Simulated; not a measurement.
# S8Cr5K, BLYP +U: a self-consistent calculation at fixed positions

Program: an electronic-structure code (development build), plane waves with its own PAW datasets. The cell is a slab in vacuum. It was generated, and needn't be a real material.

## Input

Lengths are in Å, energies in eV and positions fractional. Keys for the starting density, mixing and convergence are left out.

```yaml
crystal:
  lattice:
    - [8.992168, 0.0, 0.0]
    - [1.931039, 8.23131, 0.0]
    - [0.0, 0.0, 20.0770509]
  atoms:
    - { symbol: S, position: [0.131535, 0.186796, 0.50773553] }
    - { symbol: S, position: [0.806769, 0.824927, 0.48668841] }
    - { symbol: S, position: [0.429192, 0.863546, 0.53952462] }
    - { symbol: S, position: [0.516031, 0.16464, 0.45525129] }
    - { symbol: Cr, position: [0.970197, 0.018271, 0.49980439], spin: 3.0 }
    - { symbol: Cr, position: [0.641904, 0.994663, 0.56102958], spin: -3.0 }
    - { symbol: Cr, position: [0.308618, 0.031183, 0.44734398], spin: 3.0 }
    - { symbol: Cr, position: [0.520236, 0.360103, 0.54820106], spin: -3.0 }
    - { symbol: Cr, position: [0.392426, 0.669105, 0.44752627], spin: -3.0 }
    - { symbol: S, position: [0.154423, 0.843317, 0.42336895] }
    - { symbol: S, position: [0.793646, 0.161784, 0.5619761] }
    - { symbol: S, position: [0.297694, 0.516845, 0.52680618] }
    - { symbol: S, position: [0.623191, 0.515073, 0.4685145] }
    - { symbol: K, position: [0.934441, 0.519695, 0.57663105] }
kpoints:
  mp_grid: { grid: [2, 3, 1], shift: [0.5, 0.5, 0.0] }
magnetization:
  spin_polarized: true
scf:
  occupations: { method: gaussian, width: 0.0375 }
hamiltonian:
  pseudopotentials: { kind: paw }
  xc: blyp
  hubbard:
    projectors: all-electron-ortho-atomic
    sites: [{ species: Cr, l: d, u_eff: 3.32 }]
efield:
  axis: 3
  dipole_correction: true
basis:
  ecutwfc: 420
```

## Result

- Free energy: -25714.7093 eV per cell, -1836.7650 eV per atom (its zero depends on the PAW datasets)
- Energy extrapolated to zero smearing: -25714.7067 eV per cell
- Valence electrons: 127
- k-points at the start of the run: 3
- Spin: collinear
- Total spin moment of the cell: about -15.0 μB

Electrons near each atom are the smooth valence density's integral over a sphere (radii in Å: S 1.32, Cr 1.40, K 1.40). The spheres may overlap, only waves up to 11 Å⁻¹ are summed, and the values aren't ionic charges. The spin moments are the program's own, from other spheres that don't overlap.

| Atom | Electrons | Spin moment, μB |
|---|---|---|
| S 1 | 5.40 | 0.29 |
| S 2 | 5.23 | 0.36 |
| S 3 | 5.24 | 0.42 |
| S 4 | 5.19 | 0.48 |
| Cr 5 | 13.38 | -3.03 |
| Cr 6 | 13.28 | -3.09 |
| Cr 7 | 13.33 | -2.93 |
| Cr 8 | 13.23 | -3.12 |
| Cr 9 | 13.30 | -3.08 |
| S 10 | 5.35 | 0.23 |
| S 11 | 5.56 | 0.15 |
| S 12 | 5.35 | 0.35 |
| S 13 | 5.27 | 0.43 |
| K 14 | 7.79 | 0.00 |

Long-wave Fourier components of the smooth valence density, as its integral over the cell times exp(-iG·r), in electrons:

| h k l | d, Å | Re | Im |
|---|---|---|---|
| 0 0 1 | 20.077 | -119 | 3.21 |
| 0 0 2 | 10.039 | 98.4 | -5.55 |
| 1 0 0 | 8.755 | -21.5 | -4.22 |
| 0 1 0 | 8.231 | 22.2 | -0.99 |
| 1 0 1 | 8.025 | 6.91 | 5.20 |
| 1 0 -1 | 8.025 | 33.4 | 3.00 |
| 0 1 1 | 7.616 | -14.0 | -2.08 |
| 0 1 -1 | 7.616 | -28.7 | 4.63 |
| 1 1 0 | 6.825 | 17.7 | 2.65 |
| 0 0 3 | 6.692 | -69.3 | 6.43 |
| 1 0 2 | 6.598 | 7.23 | -5.60 |
| 1 0 -2 | 6.598 | -39.7 | -1.91 |
| 1 1 1 | 6.462 | -26.2 | -7.95 |
| 1 1 -1 | 6.462 | -8.28 | 3.04 |

This state isn't known to be the ground state.
